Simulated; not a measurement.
# H4K2N2, a composed functional: a self-consistent calculation at fixed positions

Program: an electronic-structure code (development build), plane waves with its own PAW datasets. The cell is strained, with displaced atoms. It was generated, and needn't be a real material.

## Input

Lengths are in Å, energies in eV and positions fractional. Keys for the starting density, mixing and convergence are left out.

```yaml
crystal:
  lattice:
    - [4.613571, -0.085109, 0.041981]
    - [-0.072452, 3.897366, 0.018264]
    - [-0.575975, 0.040634, 6.003599]
  atoms:
    - { symbol: H, position: [0.287135, 0.0573, 0.877406] }
    - { symbol: H, position: [0.717319, 0.549199, 0.12728] }
    - { symbol: H, position: [0.722713, 0.953664, 0.109119] }
    - { symbol: H, position: [0.310361, 0.424791, 0.894856] }
    - { symbol: K, position: [0.221195, 0.258963, 0.306552] }
    - { symbol: K, position: [0.777031, 0.7528, 0.734501] }
    - { symbol: "N", position: [0.276272, 0.23758, 0.799421] }
    - { symbol: "N", position: [0.732012, 0.77495, 0.246169] }
kpoints:
  mp_grid: { grid: [4, 5, 3], shift: [0.0, 0.5, 0.0] }
magnetization:
  spin_polarized: false
scf:
  occupations: { method: cold, width: 0.0732 }
  lower_state_search: "off"
hamiltonian:
  pseudopotentials: { kind: paw }
  xc: { exchange: r2scan, correlation: pbesol }
basis:
  ecutwfc: 500
```

## Result

- Free energy: -3929.8783 eV per cell, -491.2348 eV per atom (its zero depends on the PAW datasets)
- Energy extrapolated to zero smearing: -3929.8783 eV per cell
- Valence electrons: 32
- k-points at the start of the run: 31
- Spin: not polarised

Electrons near each atom are the smooth valence density's integral over a sphere (radii in Å: H 0.66, K 1.40, N 1.02). The spheres may overlap, only waves up to 11 Å⁻¹ are summed, and the values aren't ionic charges.

| Atom | Electrons |
|---|---|
| H 1 | 1.39 |
| H 2 | 0.81 |
| H 3 | 0.90 |
| H 4 | 1.15 |
| K 5 | 7.84 |
| K 6 | 7.84 |
| N 7 | 5.52 |
| N 8 | 5.03 |

Long-wave Fourier components of the smooth valence density, as its integral over the cell times exp(-iG·r), in electrons:

| h k l | d, Å | Re | Im |
|---|---|---|---|
| 0 0 1 | 6.008 | 0.70 | 0.19 |
| 1 0 0 | 4.594 | 0.38 | 0.02 |
| 0 1 0 | 3.895 | 0.81 | -0.31 |
| 1 0 -1 | 3.811 | 0.53 | 0.65 |
| 1 0 1 | 3.507 | -2.68 | 0.07 |
| 0 1 1 | 3.284 | -2.05 | 0.33 |
| 0 1 -1 | 3.254 | 2.48 | -0.04 |
| 1 -1 0 | 3.025 | 18.0 | 0.37 |
| 0 0 2 | 3.004 | -15.2 | 4.24 |
| 1 1 0 | 2.920 | -17.6 | 0.81 |
| 1 -1 -1 | 2.775 | -3.94 | -0.96 |
| 1 1 -1 | 2.676 | 2.06 | 0.53 |
| 1 -1 1 | 2.635 | 3.01 | -0.15 |
| 1 0 -2 | 2.620 | -8.15 | -1.51 |

This state isn't known to be the ground state.
